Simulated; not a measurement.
# Ho2Bi2Sn2, PBE: a self-consistent calculation at fixed positions

Program: an electronic-structure code (development build), plane waves with its own PAW datasets. The cell is a known structure type with other elements put in, then strained and with its atoms displaced. It was generated, and needn't be a real material.

## Input

Lengths are in Å, energies in eV and positions fractional. Keys for the starting density, mixing and convergence are left out.

```yaml
crystal:
  lattice:
    - [2.38566, 4.373296, 0.088984]
    - [-2.599765, 4.496909, 0.167312]
    - [-0.122673, 0.231746, 7.360332]
  atoms:
    - { symbol: Ho, position: [0.983701, 0.024904, 0.003178] }
    - { symbol: Ho, position: [0.002125, 0.002244, 0.511341] }
    - { symbol: Bi, position: [0.331821, 0.321055, 0.676062] }
    - { symbol: Bi, position: [0.668791, 0.652184, 0.188651] }
    - { symbol: Sn, position: [0.330525, 0.344325, 0.2721] }
    - { symbol: Sn, position: [0.674079, 0.673305, 0.784935] }
kpoints:
  mp_grid: { grid: [4, 4, 3], shift: [0.5, 0.0, 0.5] }
magnetization:
  spin_polarized: false
scf:
  occupations: { method: fermi_dirac }
  lower_state_search: "off"
hamiltonian:
  pseudopotentials: { kind: paw }
  xc: pbe
basis:
  ecutwfc: 420
```

## Result

- Free energy: -59476.6307 eV per cell, -9912.7718 eV per atom (its zero depends on the PAW datasets)
- Energy extrapolated to zero smearing: -59475.9464 eV per cell
- Valence electrons: 100
- k-points at the start of the run: 24
- Spin: not polarised

Electrons near each atom are the smooth valence density's integral over a sphere (radii in Å: Ho 1.40, Bi 1.40, Sn 1.40). The spheres may overlap, only waves up to 11 Å⁻¹ are summed, and the values aren't ionic charges.

| Atom | Electrons |
|---|---|
| Ho 1 | 18.98 |
| Ho 2 | 18.99 |
| Bi 3 | 13.01 |
| Bi 4 | 13.01 |
| Sn 5 | 12.36 |
| Sn 6 | 12.35 |

Long-wave Fourier components of the smooth valence density, as its integral over the cell times exp(-iG·r), in electrons:

| h k l | d, Å | Re | Im |
|---|---|---|---|
| 0 0 1 | 7.348 | 0.09 | 0.37 |
| 0 1 0 | 4.430 | 11.4 | -3.17 |
| 1 1 0 | 4.425 | 11.5 | -1.49 |
| 1 0 0 | 4.254 | 12.5 | 1.63 |
| 1 1 1 | 3.894 | 1.32 | -11.8 |
| 0 1 1 | 3.893 | -1.73 | 11.2 |
| 0 1 -1 | 3.703 | 0.52 | 4.39 |
| 1 1 -1 | 3.695 | -0.67 | -8.71 |
| 1 0 1 | 3.686 | -1.29 | 12.9 |
| 1 0 -1 | 3.678 | 1.29 | 10.4 |
| 0 0 2 | 3.674 | 0.04 | -10.5 |
| 1 1 2 | 2.913 | 40.0 | -0.38 |
| 0 1 2 | 2.910 | 36.5 | -2.18 |
| 1 0 2 | 2.784 | 35.3 | 1.13 |

This state isn't known to be the ground state.
